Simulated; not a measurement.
# HgMn, r2SCAN +U: a self-consistent calculation at fixed positions

Program: an electronic-structure code (development build), plane waves with its own PAW datasets. The cell is strained, with displaced atoms. It was generated, and needn't be a real material.

## Input

Lengths are in Å, energies in eV and positions fractional. Keys for the starting density, mixing and convergence are left out.

```yaml
crystal:
  lattice:
    - [3.307011, -0.001342, -0.002237]
    - [-0.001342, 3.308908, -0.002729]
    - [-0.002237, -0.002729, 3.308338]
  atoms:
    - { symbol: Hg, position: [0.918815, 0.012418, 0.970506] }
    - { symbol: Mn, position: [0.508119, 0.498039, 0.491535] }
kpoints:
  mp_grid: { grid: [5, 5, 5], shift: [0.0, 0.0, 0.0] }
magnetization:
  spin_polarized: false
scf:
  occupations: { method: fermi_dirac }
  lower_state_search: "off"
hamiltonian:
  pseudopotentials: { kind: paw }
  xc: r2scan
  hubbard:
    projectors: all-electron-ortho-atomic
    sites: [{ species: Mn, l: d, u: 2.68, j: 0.63 }]
basis:
  ecutwfc: 500
```

## Result

- Free energy: -17726.8771 eV per cell, -8863.4385 eV per atom (its zero depends on the PAW datasets)
- Energy extrapolated to zero smearing: -17726.8296 eV per cell
- Valence electrons: 35
- k-points at the start of the run: 63
- Spin: not polarised

Electrons near each atom are the smooth valence density's integral over a sphere (radii in Å: Hg 1.40, Mn 1.40). The spheres may overlap, only waves up to 11 Å⁻¹ are summed, and the values aren't ionic charges.

| Atom | Electrons |
|---|---|
| Hg 1 | 18.72 |
| Mn 2 | 14.17 |

Eigenvalues of the Hubbard occupation matrices (for one spin):

- Mn 2 3d: 0.17 0.52 0.53 0.90 0.90

Long-wave Fourier components of the smooth valence density, as its integral over the cell times exp(-iG·r), in electrons:

| h k l | d, Å | Re | Im |
|---|---|---|---|
| 0 1 0 | 3.309 | 2.45 | -1.20 |
| 0 0 1 | 3.308 | 2.28 | 1.92 |
| 1 0 0 | 3.307 | 0.79 | 7.19 |
| 0 1 -1 | 2.341 | 18.0 | -2.89 |
| 1 0 -1 | 2.341 | 17.8 | 2.18 |
| 1 -1 0 | 2.340 | 16.7 | 4.81 |
| 1 1 0 | 2.338 | 17.4 | 3.71 |
| 0 1 1 | 2.338 | 18.2 | 1.60 |
| 1 0 1 | 2.337 | 16.1 | 6.19 |
| 1 1 -1 | 1.911 | -0.25 | 2.42 |
| 1 -1 1 | 1.911 | -1.95 | 5.08 |
| 1 -1 -1 | 1.910 | -0.55 | 3.66 |
| 1 1 1 | 1.907 | -1.35 | 4.05 |
| 0 2 0 | 1.655 | 11.5 | -0.69 |

A later search on this cell and these settings reached a state 201 meV per atom lower, so the state above isn't the ground state.
